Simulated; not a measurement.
# O4Rh2, PBE: a self-consistent calculation at fixed positions

Program: an electronic-structure code (development build), plane waves with its own PAW datasets. The cell is strained, with displaced atoms. It was generated, and needn't be a real material.

## Input

Lengths are in Å, energies in eV and positions fractional. Keys for the starting density, mixing and convergence are left out.

```yaml
crystal:
  lattice:
    - [4.572041, 0.036509, 0.013382]
    - [0.036509, 4.531404, -0.038639]
    - [0.009211, -0.026597, 3.097086]
  atoms:
    - { symbol: O, position: [0.282854, 0.279414, 0.058653] }
    - { symbol: O, position: [0.176474, 0.810657, 0.525318] }
    - { symbol: O, position: [0.673575, 0.663918, 0.029971] }
    - { symbol: O, position: [0.821929, 0.203754, 0.475536] }
    - { symbol: Rh, position: [0.999756, 0.02133, 0.973061] }
    - { symbol: Rh, position: [0.473101, 0.486299, 0.484843] }
kpoints:
  mp_grid: { grid: [4, 4, 6], shift: [0.0, 0.5, 0.0] }
magnetization:
  spin_polarized: false
scf:
  occupations: { method: fermi_dirac }
  lower_state_search: "off"
hamiltonian:
  pseudopotentials: { kind: paw }
  xc: pbe
basis:
  ecutwfc: 420
```

## Result

- Free energy: -15068.8485 eV per cell, -2511.4747 eV per atom (its zero depends on the PAW datasets)
- Energy extrapolated to zero smearing: -15068.7783 eV per cell
- Valence electrons: 58
- k-points at the start of the run: 48
- Spin: not polarised

Electrons near each atom are the smooth valence density's integral over a sphere (radii in Å: O 0.95, Rh 1.40). The spheres may overlap, only waves up to 11 Å⁻¹ are summed, and the values aren't ionic charges.

| Atom | Electrons |
|---|---|
| O 1 | 5.82 |
| O 2 | 5.71 |
| O 3 | 5.64 |
| O 4 | 5.72 |
| Rh 5 | 17.27 |
| Rh 6 | 16.93 |

Long-wave Fourier components of the smooth valence density, as its integral over the cell times exp(-iG·r), in electrons:

| h k l | d, Å | Re | Im |
|---|---|---|---|
| 1 0 0 | 4.572 | 1.31 | -2.67 |
| 0 1 0 | 4.530 | -0.31 | -3.73 |
| 1 1 0 | 3.244 | 24.2 | -1.24 |
| 1 -1 0 | 3.192 | 24.5 | 1.69 |
| 0 0 1 | 3.097 | -0.38 | -1.65 |
| 0 1 -1 | 2.577 | 14.5 | -3.66 |
| 1 0 1 | 2.571 | 12.2 | 4.38 |
| 1 0 -1 | 2.557 | 11.7 | -1.65 |
| 0 1 1 | 2.536 | 10.8 | 2.43 |
| 2 0 0 | 2.286 | 6.13 | 1.20 |
| 0 2 0 | 2.265 | 5.22 | -2.06 |
| 1 1 -1 | 2.249 | -11.6 | -6.55 |
| 1 -1 1 | 2.241 | 11.8 | -0.97 |
| 1 1 1 | 2.231 | -11.1 | -2.28 |

This state isn't known to be the ground state.
